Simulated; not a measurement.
# O6Ti2La2, a composed functional: a self-consistent calculation at fixed positions

Program: an electronic-structure code (development build), plane waves with its own PAW datasets. The cell is a slab in vacuum. It was generated, and needn't be a real material.

## Input

Lengths are in Å, energies in eV and positions fractional. Keys for the starting density, mixing and convergence are left out.

```yaml
crystal:
  lattice:
    - [5.50897, 0.0, 0.0]
    - [-0.028356, 3.943617, 0.0]
    - [0.0, 0.0, 21.3552811]
  atoms:
    - { symbol: O, position: [0.912157, 0.987493, 0.46946749] }
    - { symbol: O, position: [0.365067, 0.020574, 0.59751416] }
    - { symbol: O, position: [0.625561, 0.503976, 0.40736494] }
    - { symbol: O, position: [0.134517, 0.467828, 0.52343007] }
    - { symbol: O, position: [0.1394, 0.489695, 0.39802801] }
    - { symbol: O, position: [0.642661, 0.497679, 0.53006738] }
    - { symbol: Ti, position: [0.873037, 0.503915, 0.46729219], spin: 1.0 }
    - { symbol: Ti, position: [0.3957, 0.476366, 0.60197199], spin: -1.0 }
    - { symbol: La, position: [0.416844, 0.967435, 0.47350126] }
    - { symbol: La, position: [0.871759, 0.008537, 0.59262322] }
kpoints:
  mp_grid: { grid: [3, 5, 1], shift: [0.5, 0.0, 0.0] }
magnetization:
  spin_polarized: true
scf:
  occupations: { method: gaussian, width: 0.0362 }
hamiltonian:
  pseudopotentials: { kind: paw }
  xc: { exchange: { rpbe: 0.45, slater: 0.55 }, correlation: pbesol }
efield:
  axis: 3
  dipole_correction: true
  amplitude: -0.252
basis:
  ecutwfc: 420
```

## Result

- Free energy: -20557.1679 eV per cell, -2055.7168 eV per atom (its zero depends on the PAW datasets)
- Energy extrapolated to zero smearing: -20557.1670 eV per cell
- Valence electrons: 82
- k-points at the start of the run: 8
- Spin: collinear
- Total spin moment of the cell: about -3.3 μB

Electrons near each atom are the smooth valence density's integral over a sphere (radii in Å: O 0.95, Ti 1.40, La 1.40). The spheres may overlap, only waves up to 11 Å⁻¹ are summed, and the values aren't ionic charges. The spin moments are the program's own, from other spheres that don't overlap.

| Atom | Electrons | Spin moment, μB |
|---|---|---|
| O 1 | 5.67 | 0.00 |
| O 2 | 5.70 | 0.04 |
| O 3 | 5.51 | -0.17 |
| O 4 | 5.66 | -0.06 |
| O 5 | 5.33 | -0.60 |
| O 6 | 5.75 | -0.04 |
| Ti 7 | 12.45 | 0.03 |
| Ti 8 | 11.44 | -0.64 |
| La 9 | 8.11 | 0.00 |
| La 10 | 8.18 | -0.22 |

Long-wave Fourier components of the smooth valence density, as its integral over the cell times exp(-iG·r), in electrons:

| h k l | d, Å | Re | Im |
|---|---|---|---|
| 0 0 1 | 21.355 | -72.8 | 6.12 |
| 0 0 2 | 10.678 | 49.4 | -8.32 |
| 0 0 3 | 7.118 | -21.5 | 5.31 |
| 1 0 0 | 5.509 | -1.31 | 1.39 |
| 0 0 4 | 5.339 | -0.87 | 1.26 |
| 1 0 1 | 5.334 | 3.87 | -7.65 |
| 1 0 -1 | 5.334 | -3.67 | 2.81 |
| 1 0 2 | 4.896 | -3.53 | 13.5 |
| 1 0 -2 | 4.896 | 9.51 | -3.60 |
| 1 0 3 | 4.357 | 0.97 | -16.5 |
| 1 0 -3 | 4.357 | -14.1 | 1.38 |
| 0 0 5 | 4.271 | 11.8 | -8.30 |
| 0 1 0 | 3.944 | -16.0 | -1.75 |
| 0 1 1 | 3.878 | 15.8 | 6.13 |

This state isn't known to be the ground state.
